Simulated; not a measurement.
# Mg2Se6F2, a composed functional: a self-consistent calculation at fixed positions

Program: an electronic-structure code (development build), plane waves with its own PAW datasets. The cell is a known structure type with other elements put in, at an estimated volume. It was generated, and needn't be a real material.

## Input

Lengths are in Å, energies in eV and positions fractional. Keys for the starting density, mixing and convergence are left out.

```yaml
crystal:
  lattice:
    - [6.231663, 0.0, 0.0]
    - [-3.115832, 5.396782, 0.0]
    - [0.0, -3.597851, 6.550185]
  atoms:
    - { symbol: Mg, position: [0.16788, 0.33576, 0.50364] }
    - { symbol: Mg, position: [0.83212, 0.66424, 0.49636] }
    - { symbol: Se, position: [0.41104, 0.15724, 0.24522] }
    - { symbol: Se, position: [0.08798, 0.49902, 0.24522] }
    - { symbol: Se, position: [0.7462, 0.83418, 0.24522] }
    - { symbol: Se, position: [0.58896, 0.84276, 0.75478] }
    - { symbol: Se, position: [0.91202, 0.50098, 0.75478] }
    - { symbol: Se, position: [0.2538, 0.16582, 0.75478] }
    - { symbol: F, position: [0.44516, 0.89032, 0.33548] }
    - { symbol: F, position: [0.55484, 0.10968, 0.66452] }
kpoints:
  mp_grid: { grid: [4, 4, 3], shift: [0.0, 0.5, 0.5] }
magnetization:
  spin_polarized: false
scf:
  occupations: { method: fermi_dirac, width: 0.0651 }
  lower_state_search: "off"
hamiltonian:
  pseudopotentials: { kind: paw }
  xc:
    exchange: { pbe: { weight: 1.0, kappa: 1.021, mu: 0.1957 } }
    correlation: lyp
basis:
  ecutwfc: 420
```

## Result

- Free energy: -38208.9165 eV per cell, -3820.8916 eV per atom (its zero depends on the PAW datasets)
- Energy extrapolated to zero smearing: -38208.8627 eV per cell
- Valence electrons: 130
- k-points at the start of the run: 24
- Spin: not polarised

Electrons near each atom are the smooth valence density's integral over a sphere (radii in Å: Mg 1.40, Se 1.40, F 0.96). The spheres may overlap, only waves up to 11 Å⁻¹ are summed, and the values aren't ionic charges.

| Atom | Electrons |
|---|---|
| Mg 1 | 9.08 |
| Mg 2 | 9.08 |
| Se 3 | 14.79 |
| Se 4 | 14.79 |
| Se 5 | 14.79 |
| Se 6 | 14.79 |
| Se 7 | 14.79 |
| Se 8 | 14.79 |
| F 9 | 6.64 |
| F 10 | 6.64 |

Long-wave Fourier components of the smooth valence density, as its integral over the cell times exp(-iG·r), in electrons:

| h k l | d, Å | Re | Im |
|---|---|---|---|
| 0 0 1 | 6.550 | -22.1 | 0.00 |
| 0 1 -1 | 5.204 | -3.99 | 0.00 |
| 1 0 0 | 5.204 | -3.99 | 0.00 |
| 1 -1 0 | 5.204 | -3.99 | 0.00 |
| 0 1 0 | 4.730 | 2.44 | 0.00 |
| 1 0 -1 | 4.730 | 2.44 | 0.00 |
| 1 -1 1 | 4.730 | 2.44 | 0.00 |
| 0 1 -2 | 3.633 | -6.42 | 0.00 |
| 1 -1 -1 | 3.633 | -6.42 | 0.00 |
| 1 0 1 | 3.633 | -6.42 | 0.00 |
| 0 0 2 | 3.275 | -58.5 | 0.00 |
| 0 1 1 | 3.177 | 9.82 | 0.00 |
| 1 0 -2 | 3.177 | 9.83 | 0.00 |
| 1 -1 2 | 3.177 | 9.82 | 0.00 |

This state isn't known to be the ground state.
